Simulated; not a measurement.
# BaGa2H2Sn2, r2SCAN: a self-consistent calculation at fixed positions

Program: an electronic-structure code (development build), plane waves with its own PAW datasets. The cell is a crystal's, with a point defect. It was generated, and needn't be a real material.

## Input

Lengths are in Å, energies in eV and positions fractional. Keys for the starting density, mixing and convergence are left out.

```yaml
crystal:
  lattice:
    - [4.461529, 0.057457, -5.252981]
    - [-2.18273, 3.766683, -0.001484]
    - [4.454774, 0.049574, 5.247168]
  atoms:
    - { symbol: Ba, position: [0.493704, 0.992536, 0.488979] }
    - { symbol: Ga, position: [0.06758, 0.324477, 0.59559] }
    - { symbol: Ga, position: [0.563037, 0.31951, 0.101219] }
    - { symbol: H, position: [0.391871, 0.343104, 0.280978] }
    - { symbol: H, position: [0.900587, 0.335712, 0.776409] }
    - { symbol: Sn, position: [0.450399, 0.670369, 0.88017] }
    - { symbol: Sn, position: [0.941636, 0.678626, 0.388085] }
kpoints:
  mp_grid: { grid: [3, 5, 3], shift: [0.0, 0.5, 0.0] }
magnetization:
  spin_polarized: false
scf:
  occupations: { method: cold, width: 0.1588 }
  lower_state_search: "off"
hamiltonian:
  pseudopotentials: { kind: paw }
  xc: r2scan
total_charge: 2
basis:
  ecutwfc: 500
```

## Result

- Free energy: -25666.2332 eV per cell, -3666.6047 eV per atom (its zero depends on the PAW datasets)
- Energy extrapolated to zero smearing: -25666.2292 eV per cell
- Valence electrons: 64
- k-points at the start of the run: 23
- Spin: not polarised

Electrons near each atom are the smooth valence density's integral over a sphere (radii in Å: Ba 1.40, Ga 1.40, H 0.66, Sn 1.40). The spheres may overlap, only waves up to 11 Å⁻¹ are summed, and the values aren't ionic charges.

| Atom | Electrons |
|---|---|
| Ba 1 | 7.28 |
| Ga 2 | 12.04 |
| Ga 3 | 12.04 |
| H 4 | 0.61 |
| H 5 | 0.55 |
| Sn 6 | 12.19 |
| Sn 7 | 12.18 |

Long-wave Fourier components of the smooth valence density, as its integral over the cell times exp(-iG·r), in electrons:

| h k l | d, Å | Re | Im |
|---|---|---|---|
| 1 0 0 | 6.251 | -7.66 | -0.06 |
| 0 0 1 | 6.239 | -7.96 | -0.41 |
| 1 0 -1 | 5.250 | -35.2 | 2.53 |
| 0 1 -1 | 4.022 | -4.37 | 0.23 |
| 1 -1 0 | 4.021 | -3.98 | -0.04 |
| 1 0 1 | 3.884 | -15.6 | 2.64 |
| 1 -1 1 | 3.803 | -17.6 | -2.33 |
| 0 1 0 | 3.793 | -13.5 | -2.48 |
| 2 0 -1 | 3.193 | -3.51 | -0.77 |
| 1 0 -2 | 3.189 | -1.71 | 0.24 |
| 2 0 0 | 3.125 | 29.9 | -1.29 |
| 0 0 2 | 3.120 | 10.4 | 0.23 |
| 2 -1 0 | 3.080 | 12.3 | 0.62 |
| 0 1 -2 | 3.079 | 30.7 | -2.62 |

This state isn't known to be the ground state.
